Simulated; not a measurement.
# SnRuSe4Cu2, r2SCAN: a self-consistent calculation at fixed positions

Program: an electronic-structure code (development build), plane waves with its own PAW datasets. The cell is a known structure type with other elements put in, at an estimated volume. It was generated, and needn't be a real material.

## Input

Lengths are in Å, energies in eV and positions fractional. Keys for the starting density, mixing and convergence are left out.

```yaml
crystal:
  lattice:
    - [0.0, 5.698296, 0.0]
    - [5.698296, 0.0, 0.0]
    - [2.849148, 2.849148, -5.697134]
  atoms:
    - { symbol: Sn, position: [0.5, 0.5, 0.0] }
    - { symbol: Ru, position: [0.0, 0.0, 0.0] }
    - { symbol: Se, position: [0.3753, 0.3753, 0.7336] }
    - { symbol: Se, position: [0.6247, 0.1089, 0.2664] }
    - { symbol: Se, position: [0.8911, 0.8911, 0.7336] }
    - { symbol: Se, position: [0.1089, 0.6247, 0.2664] }
    - { symbol: Cu, position: [0.75, 0.25, 0.5] }
    - { symbol: Cu, position: [0.25, 0.75, 0.5] }
kpoints:
  mp_grid: { grid: [4, 4, 3], shift: [0.5, 0.5, 0.0] }
magnetization:
  spin_polarized: false
scf:
  occupations: { method: gaussian, width: 0.0692 }
  lower_state_search: "off"
hamiltonian:
  pseudopotentials: { kind: paw }
  xc: r2scan
basis:
  ecutwfc: 500
```

## Result

- Free energy: -47105.2042 eV per cell, -5888.1505 eV per atom (its zero depends on the PAW datasets)
- Energy extrapolated to zero smearing: -47105.2037 eV per cell
- Valence electrons: 132
- k-points at the start of the run: 16
- Spin: not polarised

Electrons near each atom are the smooth valence density's integral over a sphere (radii in Å: Sn 1.40, Ru 1.40, Se 1.40, Cu 1.40). The spheres may overlap, only waves up to 11 Å⁻¹ are summed, and the values aren't ionic charges.

| Atom | Electrons |
|---|---|
| Sn 1 | 12.31 |
| Ru 2 | 15.06 |
| Se 3 | 15.18 |
| Se 4 | 15.18 |
| Se 5 | 15.18 |
| Se 6 | 15.18 |
| Cu 7 | 18.61 |
| Cu 8 | 18.61 |

Long-wave Fourier components of the smooth valence density, as its integral over the cell times exp(-iG·r), in electrons:

| h k l | d, Å | Re | Im |
|---|---|---|---|
| 0 0 1 | 5.697 | -15.4 | 0.00 |
| 0 1 0 | 5.096 | 3.94 | 0.00 |
| 0 1 1 | 5.096 | 3.94 | 0.00 |
| 1 0 0 | 5.096 | 3.94 | 0.00 |
| 1 0 1 | 5.096 | 3.94 | 0.00 |
| 1 1 1 | 4.029 | -10.5 | 0.00 |
| 1 -1 0 | 4.029 | -10.5 | 0.00 |
| 1 1 0 | 3.290 | 49.4 | 45.6 |
| 1 1 2 | 3.290 | 49.4 | -45.7 |
| 1 -1 1 | 3.290 | 49.4 | 45.6 |
| 1 -1 -1 | 3.290 | 49.4 | -45.6 |
| 0 1 2 | 3.160 | -0.12 | 0.00 |
| 0 1 -1 | 3.160 | -0.12 | 0.00 |
| 1 0 2 | 3.160 | -0.12 | 0.00 |

This state isn't known to be the ground state.
